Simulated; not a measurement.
# Tl4H12, r2SCAN: a self-consistent calculation at fixed positions

Program: an electronic-structure code (development build), plane waves with its own PAW datasets. The cell is a known structure type with other elements put in, then strained and with its atoms displaced. It was generated, and needn't be a real material.

## Input

Lengths are in Å, energies in eV and positions fractional. Keys for the starting density, mixing and convergence are left out.

```yaml
crystal:
  lattice:
    - [6.705727, 0.044574, -0.019898]
    - [0.044574, 6.848447, -0.037401]
    - [-0.019898, -0.037401, 6.771115]
  atoms:
    - { symbol: Tl, position: [0.26563, 0.25602, 0.250026] }
    - { symbol: Tl, position: [0.246717, 0.747458, 0.755103] }
    - { symbol: Tl, position: [0.733692, 0.738691, 0.255949] }
    - { symbol: Tl, position: [0.747218, 0.255424, 0.755784] }
    - { symbol: H, position: [0.195992, 0.497453, 0.003972] }
    - { symbol: H, position: [0.997651, 0.669277, 0.488694] }
    - { symbol: H, position: [0.820145, 0.510944, 0.005203] }
    - { symbol: H, position: [0.001338, 0.313384, 0.496317] }
    - { symbol: H, position: [0.006869, 0.188733, 0.504393] }
    - { symbol: H, position: [0.498241, 0.003836, 0.697656] }
    - { symbol: H, position: [0.997041, 0.806502, 0.492204] }
    - { symbol: H, position: [0.494173, 0.005759, 0.310411] }
    - { symbol: H, position: [0.318114, 0.497326, 0.010006] }
    - { symbol: H, position: [0.499656, 0.997808, 0.18319] }
    - { symbol: H, position: [0.686529, 0.504302, 0.010349] }
    - { symbol: H, position: [0.501794, 0.008461, 0.815702] }
kpoints:
  mp_grid: { grid: [3, 3, 3], shift: [0.5, 0.0, 0.5] }
magnetization:
  spin_polarized: false
scf:
  occupations: { method: fermi_dirac }
  lower_state_search: "off"
hamiltonian:
  pseudopotentials: { kind: paw }
  xc: r2scan
basis:
  ecutwfc: 500
```

## Result

- Free energy: -46017.6826 eV per cell, -2876.1052 eV per atom (its zero depends on the PAW datasets)
- Energy extrapolated to zero smearing: -46017.6061 eV per cell
- Valence electrons: 64
- k-points at the start of the run: 14
- Spin: not polarised

Electrons near each atom are the smooth valence density's integral over a sphere (radii in Å: Tl 1.40, H 0.66). The spheres may overlap, only waves up to 11 Å⁻¹ are summed, and the values aren't ionic charges.

| Atom | Electrons |
|---|---|
| Tl 1 | 11.21 |
| Tl 2 | 11.19 |
| Tl 3 | 11.22 |
| Tl 4 | 11.20 |
| H 5 | 0.73 |
| H 6 | 0.65 |
| H 7 | 0.68 |
| H 8 | 0.70 |
| H 9 | 0.70 |
| H 10 | 0.75 |
| H 11 | 0.65 |
| H 12 | 0.70 |
| H 13 | 0.74 |
| H 14 | 0.70 |
| H 15 | 0.68 |
| H 16 | 0.75 |

Long-wave Fourier components of the smooth valence density, as its integral over the cell times exp(-iG·r), in electrons:

| h k l | d, Å | Re | Im |
|---|---|---|---|
| 0 1 0 | 6.848 | -1.94 | -0.08 |
| 0 0 1 | 6.771 | 0.47 | -0.28 |
| 1 0 0 | 6.705 | -2.25 | -0.07 |
| 0 1 -1 | 4.841 | -3.06 | -1.10 |
| 1 1 0 | 4.823 | -3.18 | -0.12 |
| 0 1 1 | 4.788 | -2.83 | 0.45 |
| 1 0 -1 | 4.778 | -3.18 | -2.22 |
| 1 -1 0 | 4.760 | -3.03 | -0.92 |
| 1 0 1 | 4.750 | -3.22 | 1.60 |
| 1 1 -1 | 3.950 | 1.42 | -34.7 |
| 1 1 1 | 3.906 | 0.46 | 34.8 |
| 1 -1 1 | 3.900 | -0.66 | -34.8 |
| 1 -1 -1 | 3.888 | -0.99 | 34.7 |
| 0 2 0 | 3.424 | -27.6 | -0.59 |

This state isn't known to be the ground state.
